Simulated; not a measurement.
# SEr, a composed functional: a self-consistent calculation at fixed positions

Program: an electronic-structure code (development build), plane waves with its own PAW datasets. The cell is a known structure type with other elements put in, at an estimated volume. It was generated, and needn't be a real material.

## Input

Lengths are in Å, energies in eV and positions fractional. Keys for the starting density, mixing and convergence are left out.

```yaml
crystal:
  lattice:
    - [0.0, 2.765225, 2.765225]
    - [2.765225, 0.0, 2.765225]
    - [2.765225, 2.765225, 0.0]
  atoms:
    - { symbol: S, position: [0.5, 0.5, 0.5] }
    - { symbol: Er, position: [0.0, 0.0, 0.0] }
kpoints:
  mp_grid: { grid: [6, 6, 6], shift: [0.0, 0.0, 0.0] }
magnetization:
  spin_polarized: false
scf:
  occupations: { method: tetrahedron }
  lower_state_search: "off"
hamiltonian:
  pseudopotentials: { kind: paw }
  xc: { exchange: rpw86, correlation: lda }
basis:
  ecutwfc: 420
```

## Result

- Free energy: -13169.6197 eV per cell, -6584.8098 eV per atom (its zero depends on the PAW datasets)
- Valence electrons: 28
- k-points at the start of the run: 16
- Spin: not polarised

Electrons near each atom are the smooth valence density's integral over a sphere (radii in Å: S 1.32, Er 1.40). The spheres may overlap, only waves up to 11 Å⁻¹ are summed, and the values aren't ionic charges.

| Atom | Electrons |
|---|---|
| S 1 | 5.60 |
| Er 2 | 20.12 |

Long-wave Fourier components of the smooth valence density, as its integral over the cell times exp(-iG·r), in electrons:

| h k l | d, Å | Re | Im |
|---|---|---|---|
| 0 0 1 | 3.193 | 12.1 | 0.00 |
| 0 1 0 | 3.193 | 12.1 | 0.00 |
| 1 0 0 | 3.193 | 12.1 | 0.00 |
| 1 1 1 | 3.193 | 12.1 | 0.00 |
| 0 1 1 | 2.765 | 16.2 | 0.00 |
| 1 0 1 | 2.765 | 16.2 | 0.00 |
| 1 1 0 | 2.765 | 16.2 | 0.00 |
| 0 1 -1 | 1.955 | 10.8 | 0.00 |
| 1 0 -1 | 1.955 | 10.8 | 0.00 |
| 1 1 2 | 1.955 | 10.8 | 0.00 |
| 1 -1 0 | 1.955 | 10.8 | 0.00 |
| 1 2 1 | 1.955 | 10.8 | 0.00 |
| 2 1 1 | 1.955 | 10.8 | 0.00 |
| 0 1 2 | 1.667 | 7.88 | 0.00 |

A later search on this cell and these settings reached a state 4.3 meV per atom lower, so the state above isn't the ground state.
